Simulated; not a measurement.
# Zr2Ti2As2, a composed functional: a self-consistent calculation at fixed positions

Program: an electronic-structure code (development build), plane waves with its own PAW datasets. The cell matches entry 4000091 of the Crystallography Open Database, at 1.028 times its volume per atom.

## Input

Lengths are in Å, energies in eV and positions fractional. Keys for the starting density, mixing and convergence are left out.

```yaml
crystal:
  lattice:
    - [0.0, 3.827557, 0.0]
    - [3.827557, 0.0, 0.0]
    - [1.913779, 1.913779, -7.468823]
  atoms:
    - { symbol: Zr, position: [0.32097, 0.32097, 0.35806] }
    - { symbol: Zr, position: [0.67903, 0.67903, 0.64194] }
    - { symbol: Ti, position: [0.5, 0.0, 0.0] }
    - { symbol: Ti, position: [0.0, 0.5, 0.0] }
    - { symbol: As, position: [0.13029, 0.13029, 0.73942] }
    - { symbol: As, position: [0.86971, 0.86971, 0.26058] }
kpoints:
  mp_grid: { grid: [3, 3, 2], shift: [0, 0, 0] }
magnetization:
  spin_polarized: false
scf:
  occupations: { method: fermi_dirac }
hamiltonian:
  pseudopotentials: { kind: paw }
  xc:
    exchange: pbe
    correlation: pbe
    exx: { coeff: 0.212, omega: 0.312 }
basis:
  ecutwfc: 420
```

## Result

The hybrid ran on the mesh above. Its free energy and density were then corrected to a 5×5×3 mesh, by adding the change that a PBE run showed between the two meshes.

- Free energy: -23090.4483 eV per cell, -3848.4081 eV per atom (its zero depends on the PAW datasets)
- Valence electrons: 78
- k-points at the start of the run: 8
- Spin: not polarised

Electrons near each atom are the smooth valence density's integral over a sphere (radii in Å: Zr 1.40, Ti 1.40, As 1.40). The spheres may overlap, only waves up to 11 Å⁻¹ are summed, and the values aren't ionic charges.

| Atom | Electrons |
|---|---|
| Zr 1 | 9.98 |
| Zr 2 | 9.98 |
| Ti 3 | 11.04 |
| Ti 4 | 11.04 |
| As 5 | 14.42 |
| As 6 | 14.42 |

Long-wave Fourier components of the smooth valence density, as its integral over the cell times exp(-iG·r), in electrons:

| h k l | d, Å | Re | Im |
|---|---|---|---|
| 0 0 1 | 7.469 | 6.84 | 0.00 |
| 0 0 2 | 3.734 | -8.59 | 0.00 |
| 0 1 0 | 3.708 | 9.11 | 0.00 |
| 0 1 1 | 3.708 | 9.11 | 0.00 |
| 1 0 0 | 3.708 | 9.11 | 0.00 |
| 1 0 1 | 3.708 | 9.11 | 0.00 |
| 0 1 2 | 3.035 | -4.21 | 0.00 |
| 0 1 -1 | 3.035 | -4.21 | 0.00 |
| 1 0 2 | 3.035 | -4.21 | 0.00 |
| 1 0 -1 | 3.035 | -4.21 | 0.00 |
| 1 -1 0 | 2.707 | 15.9 | 0.00 |
| 1 1 1 | 2.707 | 15.9 | 0.00 |
| 1 1 2 | 2.545 | -19.6 | 0.00 |
| 1 1 0 | 2.545 | -19.5 | 0.00 |

This state isn't known to be the ground state.
